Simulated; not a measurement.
# TlCs2F6BiO, PBE: a self-consistent calculation at fixed positions

Program: an electronic-structure code (development build), plane waves with its own PAW datasets. The cell is a crystal's, with a point defect. It was generated, and needn't be a real material.

## Input

Lengths are in Å, energies in eV and positions fractional. Keys for the starting density, mixing and convergence are left out.

```yaml
crystal:
  lattice:
    - [-0.041122, 4.916779, 4.759051]
    - [4.745239, -0.191005, 4.908934]
    - [4.802019, 5.123443, -0.247786]
  atoms:
    - { symbol: Tl, position: [0.519408, 0.491774, 0.507673] }
    - { symbol: Cs, position: [0.269375, 0.236702, 0.256294] }
    - { symbol: Cs, position: [0.754906, 0.764354, 0.742997] }
    - { symbol: F, position: [0.777842, 0.226065, 0.217024] }
    - { symbol: F, position: [0.214839, 0.759348, 0.248961] }
    - { symbol: F, position: [0.235055, 0.784768, 0.759144] }
    - { symbol: F, position: [0.75678, 0.237793, 0.762537] }
    - { symbol: F, position: [0.226806, 0.245782, 0.765176] }
    - { symbol: F, position: [0.766226, 0.784045, 0.219521] }
    - { symbol: Bi, position: [0.002954, 0.011175, 0.993903] }
    - { symbol: O, position: [0.621803, 0.196398, 0.407182] }
kpoints:
  mp_grid: { grid: [3, 3, 3], shift: [0.5, 0.0, 0.5] }
magnetization:
  spin_polarized: false
scf:
  occupations: { method: fermi_dirac }
  lower_state_search: "off"
hamiltonian:
  pseudopotentials: { kind: paw }
  xc: pbe
basis:
  ecutwfc: 420
```

## Result

- Free energy: -40599.1789 eV per cell, -3690.8344 eV per atom (its zero depends on the PAW datasets)
- Energy extrapolated to zero smearing: -40599.1789 eV per cell
- Valence electrons: 94
- k-points at the start of the run: 14
- Spin: not polarised

Electrons near each atom are the smooth valence density's integral over a sphere (radii in Å: Tl 1.40, Cs 1.40, F 0.96, Bi 1.40, O 0.95). The spheres may overlap, only waves up to 11 Å⁻¹ are summed, and the values aren't ionic charges.

| Atom | Electrons |
|---|---|
| Tl 1 | 11.33 |
| Cs 2 | 6.68 |
| Cs 3 | 6.69 |
| F 4 | 7.18 |
| F 5 | 6.63 |
| F 6 | 6.67 |
| F 7 | 6.65 |
| F 8 | 6.66 |
| F 9 | 6.65 |
| Bi 10 | 12.65 |
| O 11 | 6.16 |

Long-wave Fourier components of the smooth valence density, as its integral over the cell times exp(-iG·r), in electrons:

| h k l | d, Å | Re | Im |
|---|---|---|---|
| 0 0 1 | 5.905 | 0.23 | -1.64 |
| 0 1 0 | 5.812 | 9.20 | -6.50 |
| 1 0 0 | 5.601 | 1.86 | 4.79 |
| 1 1 1 | 5.535 | 7.34 | -4.45 |
| 1 0 1 | 5.104 | 28.1 | -0.92 |
| 1 1 0 | 4.946 | 24.9 | 5.34 |
| 0 1 1 | 4.793 | 19.4 | 1.52 |
| 0 1 -1 | 3.700 | 15.3 | 4.29 |
| 1 1 2 | 3.497 | 10.6 | 0.72 |
| 1 -1 0 | 3.490 | 9.48 | -3.12 |
| 1 0 -1 | 3.477 | 15.1 | -3.39 |
| 2 1 1 | 3.420 | 15.3 | -2.00 |
| 1 2 1 | 3.408 | 9.51 | -1.93 |
| 1 0 2 | 3.127 | -1.52 | 0.82 |

This state isn't known to be the ground state.
